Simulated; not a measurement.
# GeSi4O8, PBE: a self-consistent calculation at fixed positions

Program: an electronic-structure code (development build), plane waves with its own PAW datasets. The cell is a known structure type with other elements put in, then strained and with its atoms displaced. It was generated, and needn't be a real material.

## Input

Lengths are in Å, energies in eV and positions fractional. Keys for the starting density, mixing and convergence are left out.

```yaml
crystal:
  lattice:
    - [-0.001258, 2.928135, 0.004503]
    - [5.928379, -1.466614, 0.000957]
    - [-0.664037, 1.452804, -7.500223]
  atoms:
    - { symbol: Ge, position: [0.039247, 0.98095, 0.998764] }
    - { symbol: Si, position: [0.864035, 0.144439, 0.63046] }
    - { symbol: Si, position: [0.242401, 0.873473, 0.354383] }
    - { symbol: Si, position: [0.478027, 0.626784, 0.734646] }
    - { symbol: Si, position: [0.577728, 0.352217, 0.285246] }
    - { symbol: O, position: [0.13835, 0.108238, 0.798773] }
    - { symbol: O, position: [0.800358, 0.910617, 0.200121] }
    - { symbol: O, position: [0.586096, 0.825014, 0.522356] }
    - { symbol: O, position: [0.294389, 0.162643, 0.454693] }
    - { symbol: O, position: [0.47069, 0.801622, 0.909272] }
    - { symbol: O, position: [0.547568, 0.184417, 0.076566] }
    - { symbol: O, position: [0.849153, 0.493543, 0.716864] }
    - { symbol: O, position: [0.052406, 0.515649, 0.30213] }
kpoints:
  mp_grid: { grid: [6, 3, 3], shift: [0.0, 0.0, 0.5] }
magnetization:
  spin_polarized: false
scf:
  occupations: { method: fermi_dirac }
  lower_state_search: "off"
hamiltonian:
  pseudopotentials: { kind: paw }
  xc: pbe
basis:
  ecutwfc: 420
```

## Result

- Free energy: -11371.5150 eV per cell, -874.7319 eV per atom (its zero depends on the PAW datasets)
- Energy extrapolated to zero smearing: -11371.4459 eV per cell
- Valence electrons: 78
- k-points at the start of the run: 28
- Spin: not polarised

Electrons near each atom are the smooth valence density's integral over a sphere (radii in Å: Ge 1.40, Si 1.40, O 0.95). The spheres may overlap, only waves up to 11 Å⁻¹ are summed, and the values aren't ionic charges.

| Atom | Electrons |
|---|---|
| Ge 1 | 15.47 |
| Si 2 | 5.06 |
| Si 3 | 4.75 |
| Si 4 | 6.43 |
| Si 5 | 5.73 |
| O 6 | 5.91 |
| O 7 | 6.00 |
| O 8 | 5.75 |
| O 9 | 5.99 |
| O 10 | 5.98 |
| O 11 | 5.85 |
| O 12 | 5.97 |
| O 13 | 5.89 |

Long-wave Fourier components of the smooth valence density, as its integral over the cell times exp(-iG·r), in electrons:

| h k l | d, Å | Re | Im |
|---|---|---|---|
| 0 0 1 | 7.502 | 7.00 | -0.17 |
| 0 1 0 | 5.904 | 19.6 | 1.09 |
| 0 1 -1 | 4.854 | 14.8 | 2.49 |
| 0 1 1 | 4.452 | 12.6 | -0.28 |
| 0 0 2 | 3.751 | 4.31 | 3.08 |
| 0 1 -2 | 3.301 | 21.4 | 1.89 |
| 0 1 2 | 3.046 | 15.2 | 0.68 |
| 0 2 0 | 2.952 | 8.94 | 0.32 |
| 0 2 -1 | 2.834 | 1.68 | 2.80 |
| 1 0 0 | 2.804 | 5.54 | -0.50 |
| 1 -1 1 | 2.803 | 6.25 | -0.93 |
| 1 -1 0 | 2.784 | 7.27 | -2.14 |
| 1 0 1 | 2.779 | 6.86 | -0.54 |
| 0 2 1 | 2.668 | 10.8 | 1.08 |

This state isn't known to be the ground state.
